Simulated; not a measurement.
# Sn2Se4, PBE with spin-orbit coupling: a self-consistent calculation at fixed positions

Program: an electronic-structure code (development build), plane waves with its own PAW datasets. The cell is strained, with displaced atoms. It was generated, and needn't be a real material.

## Input

Lengths are in Å, energies in eV and positions fractional. Keys for the starting density, mixing and convergence are left out.

```yaml
crystal:
  lattice:
    - [5.691768, 3.150066, 0.090661]
    - [-1.925654, 3.199252, -0.120349]
    - [3.978539, -0.150234, 6.356239]
  atoms:
    - { symbol: Sn, position: [0.995566, 0.049032, 0.011248] }
    - { symbol: Sn, position: [0.502996, 0.505085, 0.004345] }
    - { symbol: Se, position: [0.042661, 0.634794, 0.265871] }
    - { symbol: Se, position: [0.549233, 0.11439, 0.255393] }
    - { symbol: Se, position: [0.460603, 0.872361, 0.748287] }
    - { symbol: Se, position: [0.965786, 0.400895, 0.763669] }
kpoints:
  mp_grid: { grid: [3, 5, 3], shift: [0.0, 0.5, 0.5] }
magnetization:
  noncollinear: true
  spin_orbit: true
scf:
  occupations: { method: fermi_dirac, width: 0.0236 }
hamiltonian:
  pseudopotentials: { kind: paw_fr }
  xc: pbe
basis:
  ecutwfc: 420
```

## Result

- Free energy: -33931.1802 eV per cell, -5655.1967 eV per atom (its zero depends on the PAW datasets)
- Energy extrapolated to zero smearing: -33931.1802 eV per cell
- Valence electrons: 92
- k-points at the start of the run: 23
- Spin: spinor wavefunctions, with every site's spin moment under 0.01 μB

Electrons near each atom are the smooth valence density's integral over a sphere (radii in Å: Sn 1.40, Se 1.40). The spheres may overlap, only waves up to 11 Å⁻¹ are summed, and the values aren't ionic charges.

| Atom | Electrons |
|---|---|
| Sn 1 | 12.35 |
| Sn 2 | 12.27 |
| Se 3 | 15.05 |
| Se 4 | 15.08 |
| Se 5 | 15.01 |
| Se 6 | 15.07 |

Long-wave Fourier components of the smooth valence density, as its integral over the cell times exp(-iG·r), in electrons:

| h k l | d, Å | Re | Im |
|---|---|---|---|
| 0 0 1 | 6.240 | 23.0 | -1.16 |
| 1 0 1 | 5.826 | 1.48 | 0.50 |
| 1 0 0 | 5.705 | 0.27 | 0.64 |
| 0 1 -1 | 3.633 | -0.10 | -0.97 |
| 1 0 2 | 3.545 | 0.00 | 3.29 |
| 0 1 0 | 3.511 | -0.74 | 0.21 |
| 1 0 -1 | 3.463 | -0.55 | 1.31 |
| 1 -1 1 | 3.283 | -3.77 | 3.07 |
| 2 0 1 | 3.250 | -5.92 | 1.78 |
| 1 1 0 | 3.185 | -7.42 | -1.14 |
| 0 0 2 | 3.120 | -27.5 | 2.99 |
| 1 -1 2 | 2.990 | 54.7 | -2.58 |
| 2 0 2 | 2.913 | -20.2 | 4.57 |
| 1 1 -1 | 2.885 | -20.1 | -1.43 |

This state isn't known to be the ground state.
